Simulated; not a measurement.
# Mo4Zr2, a composed functional: a self-consistent calculation at fixed positions

Program: an electronic-structure code (development build), plane waves with its own PAW datasets. The cell is a known structure type with other elements put in, at an estimated volume. It was generated, and needn't be a real material.

## Input

Lengths are in Å, energies in eV and positions fractional. Keys for the starting density, mixing and convergence are left out.

```yaml
crystal:
  lattice:
    - [0.0, 3.746131, 3.746131]
    - [3.746131, 0.0, 3.746131]
    - [3.746131, 3.746131, 0.0]
  atoms:
    - { symbol: Mo, position: [0.625, 0.625, 0.625] }
    - { symbol: Mo, position: [0.125, 0.625, 0.625] }
    - { symbol: Mo, position: [0.625, 0.625, 0.125] }
    - { symbol: Mo, position: [0.625, 0.125, 0.625] }
    - { symbol: Zr, position: [0.0, 0.0, 0.0] }
    - { symbol: Zr, position: [0.25, 0.25, 0.25] }
kpoints:
  mp_grid: { grid: [4, 4, 4], shift: [0.0, 0.0, 0.0] }
magnetization:
  spin_polarized: false
scf:
  occupations: { method: tetrahedron }
  lower_state_search: "off"
hamiltonian:
  pseudopotentials: { kind: paw }
  xc: { exchange: pbe, correlation: lyp }
basis:
  ecutwfc: 420
```

## Result

- Free energy: -28179.7227 eV per cell, -4696.6204 eV per atom (its zero depends on the PAW datasets)
- Valence electrons: 80
- k-points at the start of the run: 8
- Spin: not polarised

Electrons near each atom are the smooth valence density's integral over a sphere (radii in Å: Mo 1.40, Zr 1.40). The spheres may overlap, only waves up to 11 Å⁻¹ are summed, and the values aren't ionic charges.

| Atom | Electrons |
|---|---|
| Mo 1 | 12.99 |
| Mo 2 | 12.99 |
| Mo 3 | 12.99 |
| Mo 4 | 12.99 |
| Zr 5 | 10.08 |
| Zr 6 | 10.08 |

Long-wave Fourier components of the smooth valence density, as its integral over the cell times exp(-iG·r), in electrons:

| h k l | d, Å | Re | Im |
|---|---|---|---|
| 0 0 1 | 4.326 | -6.35 | 6.35 |
| 0 1 0 | 4.326 | -6.35 | 6.35 |
| 1 0 0 | 4.326 | -6.35 | 6.35 |
| 1 1 1 | 4.326 | -6.35 | -6.35 |
| 1 -1 0 | 2.649 | 10.1 | 0.00 |
| 0 1 -1 | 2.649 | 10.1 | 0.00 |
| 1 0 -1 | 2.649 | 10.1 | 0.00 |
| 1 1 2 | 2.649 | 10.1 | 0.00 |
| 1 2 1 | 2.649 | 10.1 | 0.00 |
| 2 1 1 | 2.649 | 10.1 | 0.00 |
| 0 2 1 | 2.259 | 11.5 | 11.5 |
| 1 2 0 | 2.259 | 11.5 | 11.5 |
| 1 -1 1 | 2.259 | 11.5 | -11.5 |
| 1 -1 -1 | 2.259 | 11.5 | 11.5 |

This state isn't known to be the ground state.
